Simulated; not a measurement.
# Si4Nd2, r2SCAN: a self-consistent calculation at fixed positions

Program: an electronic-structure code (development build), plane waves with its own PAW datasets. The cell is a known structure type with other elements put in, at an estimated volume. It was generated, and needn't be a real material.

## Input

Lengths are in Å, energies in eV and positions fractional. Keys for the starting density, mixing and convergence are left out.

```yaml
crystal:
  lattice:
    - [0.0, 5.8095295, 5.8095295]
    - [2.90476475, 0.0, 2.90476475]
    - [2.90476475, 2.90476475, 0.0]
  atoms:
    - { symbol: Si, position: [0.125, 0.25, 0.25] }
    - { symbol: Si, position: [0.625, 0.25, 0.25] }
    - { symbol: Si, position: [0.375, 0.75, 0.75] }
    - { symbol: Si, position: [0.875, 0.75, 0.75] }
    - { symbol: Nd, position: [0.0, 0.0, 0.0] }
    - { symbol: Nd, position: [0.5, 0.0, 0.0] }
kpoints:
  mp_grid: { grid: [3, 5, 5], shift: [0.0, 0.0, 0.0] }
magnetization:
  spin_polarized: true
scf:
  occupations: { method: tetrahedron }
hamiltonian:
  pseudopotentials: { kind: paw }
  xc: r2scan
basis:
  ecutwfc: 500
```

## Result

- Free energy: -17240.6595 eV per cell, -2873.4432 eV per atom (its zero depends on the PAW datasets)
- Valence electrons: 44
- k-points at the start of the run: 38 (the crystal's symmetry wasn't imposed)
- Spin: collinear
- Total spin moment of the cell: about 0.0 μB

Electrons near each atom are the smooth valence density's integral over a sphere (radii in Å: Si 1.40, Nd 1.40). The spheres may overlap, only waves up to 11 Å⁻¹ are summed, and the values aren't ionic charges. The spin moments are the program's own, from other spheres that don't overlap.

| Atom | Electrons | Spin moment, μB |
|---|---|---|
| Si 1 | 3.80 | -0.01 |
| Si 2 | 3.80 | 0.01 |
| Si 3 | 3.80 | 0.01 |
| Si 4 | 3.80 | -0.01 |
| Nd 5 | 12.51 | -2.84 |
| Nd 6 | 12.51 | 2.85 |

Long-wave Fourier components of the smooth valence density, as its integral over the cell times exp(-iG·r), in electrons:

| h k l | d, Å | Re | Im |
|---|---|---|---|
| 1 1 0 | 3.503 | 0.02 | 0.00 |
| 1 1 1 | 3.503 | -0.02 | 0.00 |
| 0 0 1 | 3.354 | 15.0 | 0.00 |
| 0 1 0 | 3.354 | 15.0 | 0.00 |
| 2 0 0 | 3.354 | 15.0 | 0.00 |
| 2 1 1 | 3.354 | 15.0 | 0.00 |
| 0 1 1 | 2.905 | 8.72 | 0.00 |
| 2 0 1 | 2.905 | 8.72 | 0.00 |
| 2 1 0 | 2.905 | 8.73 | 0.00 |
| 1 -1 0 | 2.666 | -0.03 | 0.00 |
| 3 1 1 | 2.666 | 0.03 | 0.00 |
| 0 1 -1 | 2.054 | 6.76 | 0.00 |
| 2 0 -1 | 2.054 | 6.75 | 0.00 |
| 2 1 2 | 2.054 | 6.76 | 0.00 |

This state isn't known to be the ground state. An open f shell has many self-consistent states, and a run often ends in a higher one.
